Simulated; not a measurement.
# Se4SnCdPdCu, PBE: a self-consistent calculation at fixed positions

Program: an electronic-structure code (development build), plane waves with its own PAW datasets. The cell is a crystal's, with a point defect. It was generated, and needn't be a real material.

## Input

Lengths are in Å, energies in eV and positions fractional. Keys for the starting density, mixing and convergence are left out.

```yaml
crystal:
  lattice:
    - [-0.011302, 6.014104, 0.027685]
    - [6.117734, -0.011302, 0.007794]
    - [3.045598, 2.974342, -5.78609]
  atoms:
    - { symbol: Se, position: [0.381671, 0.400924, 0.752408] }
    - { symbol: Se, position: [0.579405, 0.130647, 0.274847] }
    - { symbol: Se, position: [0.868036, 0.873463, 0.708009] }
    - { symbol: Se, position: [0.103996, 0.604721, 0.296695] }
    - { symbol: Sn, position: [0.501711, 0.528824, 0.998978] }
    - { symbol: Cd, position: [0.98144, 0.000258, 0.014484] }
    - { symbol: Pd, position: [0.753668, 0.212787, 0.48079], spin: 1, spin_axis: [0.65275, -0.35577, 0.66884] }
    - { symbol: Cu, position: [0.248774, 0.738572, 0.500675], spin: 1, spin_axis: [0.26889, 0.19951, -0.94228] }
kpoints:
  mp_grid: { grid: [4, 4, 3], shift: [0.0, 0.5, 0.0] }
magnetization:
  noncollinear: true
  spin_orbit: false
scf:
  occupations: { method: fermi_dirac, width: 0.0464 }
hamiltonian:
  pseudopotentials: { kind: paw }
  xc: pbe
total_charge: 2
basis:
  ecutwfc: 420
```

## Result

- Free energy: -49770.1208 eV per cell, -6221.2651 eV per atom (its zero depends on the PAW datasets)
- Energy extrapolated to zero smearing: -49770.0966 eV per cell
- Valence electrons: 133
- k-points at the start of the run: 24
- Spin: spinor wavefunctions, with every site's spin moment under 0.01 μB

Electrons near each atom are the smooth valence density's integral over a sphere (radii in Å: Se 1.40, Sn 1.40, Cd 1.40, Pd 1.40, Cu 1.40). The spheres may overlap, only waves up to 11 Å⁻¹ are summed, and the values aren't ionic charges.

| Atom | Electrons |
|---|---|
| Se 1 | 14.84 |
| Se 2 | 14.99 |
| Se 3 | 15.00 |
| Se 4 | 14.85 |
| Sn 5 | 12.19 |
| Cd 6 | 18.47 |
| Pd 7 | 17.14 |
| Cu 8 | 18.33 |

Long-wave Fourier components of the smooth valence density, as its integral over the cell times exp(-iG·r), in electrons:

| h k l | d, Å | Re | Im |
|---|---|---|---|
| 0 0 1 | 5.804 | -13.7 | -3.05 |
| 0 1 0 | 5.418 | 5.41 | 4.26 |
| 0 1 1 | 5.406 | -2.52 | -6.69 |
| 1 0 0 | 5.360 | 4.32 | -0.65 |
| 1 0 1 | 5.320 | 1.52 | 1.20 |
| 1 -1 0 | 4.297 | -3.57 | 6.21 |
| 1 1 1 | 4.281 | -2.86 | -7.83 |
| 1 -1 -1 | 3.461 | 58.1 | -45.9 |
| 1 1 0 | 3.459 | 46.9 | 49.9 |
| 1 -1 1 | 3.445 | 48.0 | 44.9 |
| 1 1 2 | 3.431 | 49.2 | -39.9 |
| 0 1 -1 | 3.274 | 7.34 | -2.21 |
| 1 0 -1 | 3.268 | 1.79 | 4.54 |
| 0 1 2 | 3.266 | 15.6 | -2.25 |

This state isn't known to be the ground state.
